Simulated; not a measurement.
# CdZnSe2, PBE with spin-orbit coupling: a self-consistent calculation at fixed positions

Program: an electronic-structure code (development build), plane waves with its own PAW datasets. The cell is a known structure type with other elements put in, at an estimated volume. It was generated, and needn't be a real material.

## Input

Lengths are in Å, energies in eV and positions fractional. Keys for the starting density, mixing and convergence are left out.

```yaml
crystal:
  lattice:
    - [1.808367, 3.132181, 0.0]
    - [-1.808367, 3.132181, 0.0]
    - [0.0, 0.0, 6.757191]
  atoms:
    - { symbol: Cd, position: [0.0, 0.0, 0.0] }
    - { symbol: Zn, position: [0.0, 0.0, 0.5] }
    - { symbol: Se, position: [0.3333, 0.3334, 0.245] }
    - { symbol: Se, position: [0.6667, 0.6666, 0.755] }
kpoints:
  mp_grid: { grid: [6, 6, 3], shift: [0.0, 0.0, 0.0] }
magnetization:
  noncollinear: true
  spin_orbit: true
scf:
  occupations: { method: fermi_dirac }
hamiltonian:
  pseudopotentials: { kind: paw_fr }
  xc: pbe
basis:
  ecutwfc: 420
```

## Result

- Free energy: -22515.5935 eV per cell, -5628.8984 eV per atom (its zero depends on the PAW datasets)
- Energy extrapolated to zero smearing: -22515.5796 eV per cell
- Valence electrons: 64
- k-points at the start of the run: 34
- Spin: spinor wavefunctions, with every site's spin moment under 0.01 μB

Electrons near each atom are the smooth valence density's integral over a sphere (radii in Å: Cd 1.40, Zn 1.40, Se 1.40). The spheres may overlap, only waves up to 11 Å⁻¹ are summed, and the values aren't ionic charges.

| Atom | Electrons |
|---|---|
| Cd 1 | 18.88 |
| Zn 2 | 11.05 |
| Se 3 | 15.15 |
| Se 4 | 15.15 |

Long-wave Fourier components of the smooth valence density, as its integral over the cell times exp(-iG·r), in electrons:

| h k l | d, Å | Re | Im |
|---|---|---|---|
| 0 0 1 | 6.757 | 8.16 | 0.00 |
| 0 0 2 | 3.379 | -0.15 | 0.00 |
| 0 1 0 | 3.132 | 11.2 | 0.00 |
| 1 0 0 | 3.132 | 11.2 | 0.00 |
| 1 1 0 | 3.132 | 11.2 | 0.00 |
| 0 1 1 | 2.842 | -13.7 | 0.00 |
| 0 1 -1 | 2.842 | 22.7 | 0.00 |
| 1 0 1 | 2.842 | -13.7 | 0.00 |
| 1 0 -1 | 2.842 | 22.7 | 0.00 |
| 1 1 1 | 2.842 | 22.7 | 0.00 |
| 1 1 -1 | 2.842 | -13.7 | 0.00 |
| 0 1 2 | 2.297 | 25.8 | 0.00 |
| 0 1 -2 | 2.297 | 27.7 | 0.00 |
| 1 0 2 | 2.297 | 25.8 | 0.00 |

This state isn't known to be the ground state.
